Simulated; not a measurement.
# O8Al4Ca2, PBE: a self-consistent calculation at fixed positions

Program: an electronic-structure code (development build), plane waves with its own PAW datasets. The cell is strained, with displaced atoms. It was generated, and needn't be a real material.

## Input

Lengths are in Å, energies in eV and positions fractional. Keys for the starting density, mixing and convergence are left out.

```yaml
crystal:
  lattice:
    - [5.551861, 0.028836, -0.012745]
    - [0.019529, 3.733614, 0.021893]
    - [-1.404674, 0.033037, 6.777934]
  atoms:
    - { symbol: O, position: [0.645122, 0.265827, 0.082556] }
    - { symbol: O, position: [0.35733, 0.738837, 0.92294] }
    - { symbol: O, position: [0.117309, 0.267436, 0.088631] }
    - { symbol: O, position: [0.861012, 0.764126, 0.924269] }
    - { symbol: Al, position: [0.36103, 0.234017, 0.887257] }
    - { symbol: Al, position: [0.652243, 0.74926, 0.120553] }
    - { symbol: Ca, position: [0.724667, 0.248657, 0.426648] }
    - { symbol: Ca, position: [0.2888, 0.762925, 0.581097] }
    - { symbol: O, position: [0.548234, 0.254568, 0.695477] }
    - { symbol: O, position: [0.439026, 0.763075, 0.296894] }
    - { symbol: O, position: [0.058831, 0.242116, 0.705748] }
    - { symbol: O, position: [0.95114, 0.734476, 0.32151] }
    - { symbol: Al, position: [0.84076, 0.26253, 0.86802] }
    - { symbol: Al, position: [0.161992, 0.753846, 0.134299] }
kpoints:
  mp_grid: { grid: [4, 5, 3], shift: [0.0, 0.0, 0.0] }
magnetization:
  spin_polarized: false
scf:
  occupations: { method: gaussian, width: 0.1759 }
  lower_state_search: "off"
hamiltonian:
  pseudopotentials: { kind: paw }
  xc: pbe
basis:
  ecutwfc: 420
```

## Result

- Free energy: -10344.3494 eV per cell, -738.8821 eV per atom (its zero depends on the PAW datasets)
- Energy extrapolated to zero smearing: -10344.3494 eV per cell
- Valence electrons: 80
- k-points at the start of the run: 31
- Spin: not polarised

Electrons near each atom are the smooth valence density's integral over a sphere (radii in Å: O 0.95, Al 1.40, Ca 1.40). The spheres may overlap, only waves up to 11 Å⁻¹ are summed, and the values aren't ionic charges.

| Atom | Electrons |
|---|---|
| O 1 | 5.95 |
| O 2 | 5.94 |
| O 3 | 5.87 |
| O 4 | 5.89 |
| Al 5 | 4.14 |
| Al 6 | 4.11 |
| Ca 7 | 8.68 |
| Ca 8 | 8.71 |
| O 9 | 5.87 |
| O 10 | 5.89 |
| O 11 | 5.82 |
| O 12 | 5.78 |
| Al 13 | 4.18 |
| Al 14 | 4.24 |

Long-wave Fourier components of the smooth valence density, as its integral over the cell times exp(-iG·r), in electrons:

| h k l | d, Å | Re | Im |
|---|---|---|---|
| 0 0 1 | 6.774 | 3.12 | -0.06 |
| 1 0 0 | 5.433 | -2.45 | 0.00 |
| 1 0 -1 | 4.740 | -4.18 | 0.88 |
| 1 0 1 | 3.869 | 8.53 | -0.42 |
| 0 1 0 | 3.733 | -0.30 | -0.03 |
| 0 0 2 | 3.387 | 2.01 | -0.05 |
| 0 1 1 | 3.286 | 3.77 | 0.80 |
| 0 1 -1 | 3.253 | -6.04 | -1.05 |
| 1 0 -2 | 3.183 | 8.76 | 0.51 |
| 1 1 0 | 3.095 | 11.8 | -1.12 |
| 1 -1 0 | 3.059 | -12.2 | 0.43 |
| 1 1 -1 | 2.937 | -8.80 | -0.64 |
| 1 -1 -1 | 2.929 | 10.2 | 0.00 |
| 2 0 -1 | 2.722 | 2.23 | -0.56 |

This state isn't known to be the ground state.
